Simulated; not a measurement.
# Cs2H6B6, RPBE: a self-consistent calculation at fixed positions

Program: an electronic-structure code (development build), plane waves with its own PAW datasets. The cell is strained, with displaced atoms. It was generated, and needn't be a real material.

## Input

Lengths are in Å, energies in eV and positions fractional. Keys for the starting density, mixing and convergence are left out.

```yaml
crystal:
  lattice:
    - [-0.130688, 4.622536, 4.900864]
    - [4.882834, -0.0506, 4.820776]
    - [4.963622, 4.623234, -0.131387]
  atoms:
    - { symbol: Cs, position: [0.249521, 0.254996, 0.239455] }
    - { symbol: Cs, position: [0.748549, 0.745524, 0.755257] }
    - { symbol: H, position: [0.75426, 0.252072, 0.245064] }
    - { symbol: H, position: [0.246944, 0.748435, 0.250003] }
    - { symbol: H, position: [0.233747, 0.752848, 0.758821] }
    - { symbol: H, position: [0.745234, 0.252878, 0.757665] }
    - { symbol: H, position: [0.241342, 0.237709, 0.756608] }
    - { symbol: H, position: [0.7592, 0.757447, 0.238328] }
    - { symbol: B, position: [0.888663, 0.124429, 0.117718] }
    - { symbol: B, position: [0.124282, 0.873018, 0.122086] }
    - { symbol: B, position: [0.121484, 0.871674, 0.877843] }
    - { symbol: B, position: [0.881107, 0.116095, 0.871729] }
    - { symbol: B, position: [0.132814, 0.118953, 0.874734] }
    - { symbol: B, position: [0.873295, 0.873539, 0.131601] }
kpoints:
  mp_grid: { grid: [3, 3, 3], shift: [0.0, 0.5, 0.0] }
magnetization:
  spin_polarized: false
scf:
  occupations: { method: fermi_dirac }
  lower_state_search: "off"
hamiltonian:
  pseudopotentials: { kind: paw }
  xc: rpbe
basis:
  ecutwfc: 420
```

## Result

- Free energy: -12402.7448 eV per cell, -885.9103 eV per atom (its zero depends on the PAW datasets)
- Energy extrapolated to zero smearing: -12402.7448 eV per cell
- Valence electrons: 42
- k-points at the start of the run: 14
- Spin: not polarised

Electrons near each atom are the smooth valence density's integral over a sphere (radii in Å: Cs 1.40, H 0.66, B 1.15). The spheres may overlap, only waves up to 11 Å⁻¹ are summed, and the values aren't ionic charges.

| Atom | Electrons |
|---|---|
| Cs 1 | 6.70 |
| Cs 2 | 6.70 |
| H 3 | 0.74 |
| H 4 | 0.82 |
| H 5 | 0.80 |
| H 6 | 0.82 |
| H 7 | 0.85 |
| H 8 | 0.84 |
| B 9 | 3.57 |
| B 10 | 3.88 |
| B 11 | 3.69 |
| B 12 | 3.76 |
| B 13 | 3.74 |
| B 14 | 3.70 |

Long-wave Fourier components of the smooth valence density, as its integral over the cell times exp(-iG·r), in electrons:

| h k l | d, Å | Re | Im |
|---|---|---|---|
| 0 0 1 | 5.673 | 11.4 | 0.06 |
| 1 0 0 | 5.671 | 10.9 | -0.24 |
| 0 1 0 | 5.560 | 10.3 | 0.25 |
| 1 1 1 | 5.481 | 10.2 | 0.05 |
| 0 1 1 | 4.985 | -0.28 | 0.16 |
| 1 1 0 | 4.923 | -0.41 | -0.01 |
| 1 0 1 | 4.648 | -0.21 | -0.43 |
| 1 0 -1 | 3.580 | 10.3 | -0.22 |
| 1 2 1 | 3.430 | 9.43 | 0.34 |
| 1 -1 0 | 3.418 | 9.68 | -0.26 |
| 0 1 -1 | 3.398 | 9.29 | -0.19 |
| 1 1 2 | 3.381 | 9.21 | 0.27 |
| 2 1 1 | 3.361 | 9.07 | 0.07 |
| 1 -1 -1 | 3.024 | 2.09 | -0.11 |

This state isn't known to be the ground state.
